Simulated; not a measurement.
# Np4, a composed functional: a self-consistent calculation at fixed positions

Program: an electronic-structure code (development build), plane waves with its own PAW datasets. The cell matches entry 9008586 of the Crystallography Open Database, at 1.000 times its volume per atom.

## Input

Lengths are in Å, energies in eV and positions fractional. Keys for the starting density, mixing and convergence are left out.

```yaml
crystal:
  lattice:
    - [4.897, 0.0, 0.0]
    - [0.0, 4.897, 0.0]
    - [0.0, 0.0, 3.388]
  atoms:
    - { symbol: Np, position: [0.0, 0.0, 0.0] }
    - { symbol: Np, position: [0.5, 0.5, 0.0] }
    - { symbol: Np, position: [0.0, 0.5, 0.625] }
    - { symbol: Np, position: [0.5, 0.0, 0.375] }
kpoints:
  mp_grid: { grid: [2, 2, 3], shift: [0, 0, 0] }
magnetization:
  spin_polarized: false
scf:
  occupations: { method: methfessel_paxton, width: 0.0771 }
hamiltonian:
  pseudopotentials: { kind: paw }
  xc: { exchange: pbesol, correlation: pbesol, exx: { coeff: 0.421 } }
basis:
  ecutwfc: 420
```

## Result

The hybrid ran on the mesh above. Its free energy and density were then corrected to a 4×4×5 mesh, by adding the change that a PBEsol run showed between the two meshes.

- Free energy: -57809.4852 eV per cell, -14452.3713 eV per atom (its zero depends on the PAW datasets)
- Valence electrons: 60
- k-points at the start of the run: 6
- Spin: not polarised

Electrons near each atom are the smooth valence density's integral over a sphere (radii in Å: Np 1.40). The spheres may overlap, only waves up to 11 Å⁻¹ are summed, and the values aren't ionic charges.

| Atom | Electrons |
|---|---|
| Np 1 | 12.68 |
| Np 2 | 12.68 |
| Np 3 | 12.62 |
| Np 4 | 12.62 |

Long-wave Fourier components of the smooth valence density, as the integral over the cell of the density times exp(-iG·r), in electrons:

| h k l | d, Å | Re | Im |
|---|---|---|---|
| 1 1 0 | 3.463 | 0.06 | 0.00 |
| 1 -1 0 | 3.463 | 0.06 | 0.00 |
| 0 0 1 | 3.388 | 4.67 | 0.00 |
| 0 1 1 | 2.786 | 0.00 | -8.16 |
| 0 1 -1 | 2.786 | 0.00 | 8.16 |
| 1 0 1 | 2.786 | 0.00 | 8.16 |
| 1 0 -1 | 2.786 | 0.00 | -8.16 |
| 0 2 0 | 2.449 | 17.5 | 0.00 |
| 2 0 0 | 2.449 | 17.5 | 0.00 |
| 1 1 1 | 2.422 | 14.6 | 0.00 |
| 1 1 -1 | 2.422 | 14.6 | 0.00 |
| 1 -1 1 | 2.422 | 14.6 | 0.00 |
| 1 -1 -1 | 2.422 | 14.6 | 0.00 |
| 0 2 1 | 1.984 | 1.53 | 0.00 |

This state isn't known to be the ground state.
